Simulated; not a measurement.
# Na6Co2O5, a composed functional: a self-consistent calculation at fixed positions

Program: an electronic-structure code (development build), plane waves with its own PAW datasets. The cell is a crystal's, with a point defect. It was generated, and needn't be a real material.

## Input

Lengths are in Å, energies in eV and positions fractional. Keys for the starting density, mixing and convergence are left out.

```yaml
crystal:
  lattice:
    - [5.828942, -0.066433, 0.263092]
    - [0.42957, 6.140742, 0.142248]
    - [0.312525, 2.97766, 5.711428]
  atoms:
    - { symbol: Na, position: [0.437196, 0.263395, 0.738955] }
    - { symbol: Na, position: [0.560567, 0.742609, 0.25097] }
    - { symbol: Co, position: [0.354717, 0.188527, 0.307596] }
    - { symbol: Co, position: [0.643586, 0.807283, 0.694373] }
    - { symbol: Na, position: [0.864567, 0.239236, 0.020562] }
    - { symbol: Na, position: [0.155125, 0.76907, 0.973507] }
    - { symbol: O, position: [0.306221, 0.92961, 0.619614] }
    - { symbol: O, position: [0.690567, 0.06818, 0.372562] }
    - { symbol: O, position: [0.255887, 0.47731, 0.336357] }
    - { symbol: O, position: [0.747847, 0.528258, 0.657353] }
    - { symbol: O, position: [0.756442, 0.8938, 0.90454] }
    - { symbol: Na, position: [0.054962, 0.765528, 0.443696] }
    - { symbol: Na, position: [0.941015, 0.233916, 0.559987] }
kpoints:
  mp_grid: { grid: [3, 4, 3], shift: [0.5, 0.5, 0.0] }
magnetization:
  spin_polarized: false
scf:
  occupations: { method: gaussian, width: 0.2937 }
  lower_state_search: "off"
hamiltonian:
  pseudopotentials: { kind: paw }
  xc:
    exchange: { pbe: { weight: 1.0, kappa: 0.963, mu: 0.1401 } }
    correlation: pbesol
basis:
  ecutwfc: 420
```

## Result

- Free energy: -21884.0078 eV per cell, -1683.3852 eV per atom (its zero depends on the PAW datasets)
- Energy extrapolated to zero smearing: -21883.6792 eV per cell
- Valence electrons: 118
- k-points at the start of the run: 18
- Spin: not polarised

Electrons near each atom are the smooth valence density's integral over a sphere (radii in Å: Na 1.40, Co 1.39, O 0.95). The spheres may overlap, only waves up to 11 Å⁻¹ are summed, and the values aren't ionic charges.

| Atom | Electrons |
|---|---|
| Na 1 | 8.29 |
| Na 2 | 8.41 |
| Co 3 | 16.80 |
| Co 4 | 17.12 |
| Na 5 | 8.41 |
| Na 6 | 8.49 |
| O 7 | 5.57 |
| O 8 | 5.56 |
| O 9 | 5.56 |
| O 10 | 5.58 |
| O 11 | 5.57 |
| Na 12 | 8.40 |
| Na 13 | 8.40 |

Long-wave Fourier components of the smooth valence density, as its integral over the cell times exp(-iG·r), in electrons:

| h k l | d, Å | Re | Im |
|---|---|---|---|
| 1 0 0 | 5.814 | -13.1 | 5.04 |
| 0 0 1 | 5.631 | -19.8 | 3.30 |
| 0 1 1 | 5.405 | -15.7 | 4.99 |
| 0 1 0 | 5.386 | 16.6 | 3.83 |
| 1 0 1 | 4.177 | -15.3 | 4.58 |
| 1 1 1 | 4.130 | 24.4 | 1.31 |
| 1 1 0 | 3.995 | -16.3 | 2.85 |
| 1 0 -1 | 3.925 | 25.6 | 3.52 |
| 1 -1 0 | 3.908 | 4.15 | 4.27 |
| 1 -1 -1 | 3.806 | -3.83 | 2.46 |
| 0 1 2 | 3.210 | 5.55 | 5.02 |
| 0 1 -1 | 3.198 | 10.6 | 1.04 |
| 0 2 1 | 3.073 | -24.2 | 4.16 |
| 1 1 2 | 2.915 | 2.79 | -1.62 |

This state isn't known to be the ground state.
